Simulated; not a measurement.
# I4Se4C2, Hartree-Fock: a self-consistent calculation at fixed positions

Program: an electronic-structure code (development build), plane waves with its own PAW datasets. The cell is a known structure type with other elements put in, at an estimated volume. It was generated, and needn't be a real material.

## Input

Lengths are in Å, energies in eV and positions fractional. Keys for the starting density, mixing and convergence are left out.

```yaml
crystal:
  lattice:
    - [0.0, 0.0, 6.347403]
    - [7.266457, 0.0, 0.0]
    - [3.633229, 6.35005, -3.173702]
  atoms:
    - { symbol: I, position: [0.84922, 0.29914, 0.69844] }
    - { symbol: I, position: [0.15078, 0.70086, 0.30156] }
    - { symbol: I, position: [0.65078, 0.99758, 0.30156] }
    - { symbol: I, position: [0.34922, 0.00242, 0.69844] }
    - { symbol: Se, position: [0.59013, 0.58214, 0.18026] }
    - { symbol: Se, position: [0.40987, 0.41786, 0.81974] }
    - { symbol: Se, position: [0.90987, 0.7624, 0.81974] }
    - { symbol: Se, position: [0.09013, 0.2376, 0.18026] }
    - { symbol: C, position: [0.25, 0.5, 0.0] }
    - { symbol: C, position: [0.75, 0.5, 0.0] }
kpoints:
  mp_grid: { grid: [2, 2, 2], shift: [0, 0, 0] }
magnetization:
  spin_polarized: false
scf:
  occupations: { method: fermi_dirac, width: 0.1113 }
hamiltonian:
  pseudopotentials: { kind: paw }
  xc: hf
basis:
  ecutwfc: 420
```

## Result

The hybrid ran on the mesh above. Its free energy and density were then corrected to a 3×3×3 mesh, by adding the change that a PBE run showed between the two meshes.

- Free energy: -51992.2538 eV per cell, -5199.2254 eV per atom (its zero depends on the PAW datasets)
- Valence electrons: 140
- k-points at the start of the run: 5
- Spin: not polarised

Electrons near each atom are the smooth valence density's integral over a sphere (radii in Å: I 1.40, Se 1.40, C 1.06). The spheres may overlap, only waves up to 11 Å⁻¹ are summed, and the values aren't ionic charges.

| Atom | Electrons |
|---|---|
| I 1 | 14.97 |
| I 2 | 14.97 |
| I 3 | 14.97 |
| I 4 | 14.97 |
| Se 5 | 14.51 |
| Se 6 | 14.51 |
| Se 7 | 14.51 |
| Se 8 | 14.51 |
| C 9 | 3.18 |
| C 10 | 3.18 |

Long-wave Fourier components of the smooth valence density, as its integral over the cell times exp(-iG·r), in electrons:

| h k l | d, Å | Re | Im |
|---|---|---|---|
| 0 0 1 | 6.350 | 12.1 | 0.00 |
| 0 1 0 | 6.307 | -8.74 | 0.00 |
| 0 1 1 | 6.307 | -8.74 | 0.00 |
| 1 1 1 | 3.819 | -2.16 | 0.00 |
| 1 1 -1 | 3.819 | 2.16 | 0.00 |
| 1 -1 0 | 3.819 | 2.16 | 0.00 |
| 1 -1 -2 | 3.819 | -2.16 | 0.00 |
| 0 1 -1 | 3.658 | -28.9 | 0.00 |
| 0 1 2 | 3.658 | -28.9 | 0.00 |
| 0 2 1 | 3.633 | -34.8 | 0.00 |
| 0 0 2 | 3.175 | -57.5 | 0.00 |
| 2 0 -1 | 3.174 | 82.1 | 0.00 |
| 0 2 0 | 3.154 | -2.18 | 0.00 |
| 0 2 2 | 3.154 | -2.18 | 0.00 |

This state isn't known to be the ground state.
